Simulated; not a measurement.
# Ca3I6, PBE: a self-consistent calculation at fixed positions

Program: an electronic-structure code (development build), plane waves with its own PAW datasets. The cell is a slab in vacuum. It was generated, and needn't be a real material.

## Input

Lengths are in Å, energies in eV and positions fractional. Keys for the starting density, mixing and convergence are left out.

```yaml
crystal:
  lattice:
    - [4.362785, 0.0, 0.0]
    - [2.087267, -3.844097, 0.0]
    - [0.0, 0.0, 33.356607]
  atoms:
    - { symbol: Ca, position: [0.015372, 0.9849, 0.098568] }
    - { symbol: Ca, position: [0.018201, 0.982562, 0.313775] }
    - { symbol: Ca, position: [0.146163, 0.954554, 0.515713] }
    - { symbol: I, position: [0.501242, 0.180084, 0.152026] }
    - { symbol: I, position: [0.449623, 0.307845, 0.365835] }
    - { symbol: I, position: [0.487793, 0.278568, 0.567972] }
    - { symbol: I, position: [0.636989, 0.648008, 0.049437] }
    - { symbol: I, position: [0.767896, 0.589014, 0.260995] }
    - { symbol: I, position: [0.752184, 0.703505, 0.459472] }
kpoints:
  mp_grid: { grid: [5, 5, 1], shift: [0.5, 0.5, 0.0] }
magnetization:
  spin_polarized: false
scf:
  occupations: { method: fermi_dirac }
  lower_state_search: "off"
hamiltonian:
  pseudopotentials: { kind: paw }
  xc: pbe
basis:
  ecutwfc: 420
```

## Result

- Free energy: -50541.6822 eV per cell, -5615.7425 eV per atom (its zero depends on the PAW datasets)
- Energy extrapolated to zero smearing: -50541.6822 eV per cell
- Valence electrons: 132
- k-points at the start of the run: 13
- Spin: not polarised

Electrons near each atom are the smooth valence density's integral over a sphere (radii in Å: Ca 1.40, I 1.40). The spheres may overlap, only waves up to 11 Å⁻¹ are summed, and the values aren't ionic charges.

| Atom | Electrons |
|---|---|
| Ca 1 | 8.53 |
| Ca 2 | 8.48 |
| Ca 3 | 8.41 |
| I 4 | 15.19 |
| I 5 | 15.18 |
| I 6 | 15.16 |
| I 7 | 15.18 |
| I 8 | 15.16 |
| I 9 | 15.15 |

Long-wave Fourier components of the smooth valence density, as its integral over the cell times exp(-iG·r), in electrons:

| h k l | d, Å | Re | Im |
|---|---|---|---|
| 0 0 1 | 33.357 | -24.0 | -59.7 |
| 0 0 2 | 16.678 | 21.0 | -15.1 |
| 0 0 3 | 11.119 | -8.57 | -9.46 |
| 0 0 4 | 8.339 | -0.33 | -32.9 |
| 0 0 5 | 6.671 | -16.7 | 4.53 |
| 0 0 6 | 5.559 | -5.75 | -2.15 |
| 0 0 7 | 4.765 | 8.69 | -5.95 |
| 0 0 8 | 4.170 | -3.52 | -4.09 |
| 0 1 0 | 3.844 | -2.77 | -3.29 |
| 1 0 0 | 3.834 | -25.0 | 22.2 |
| 0 1 1 | 3.819 | 2.15 | 10.2 |
| 0 1 -1 | 3.819 | 0.87 | 5.80 |
| 1 0 1 | 3.809 | 17.7 | 9.64 |
| 1 0 -1 | 3.809 | -12.3 | -0.44 |

This state isn't known to be the ground state.
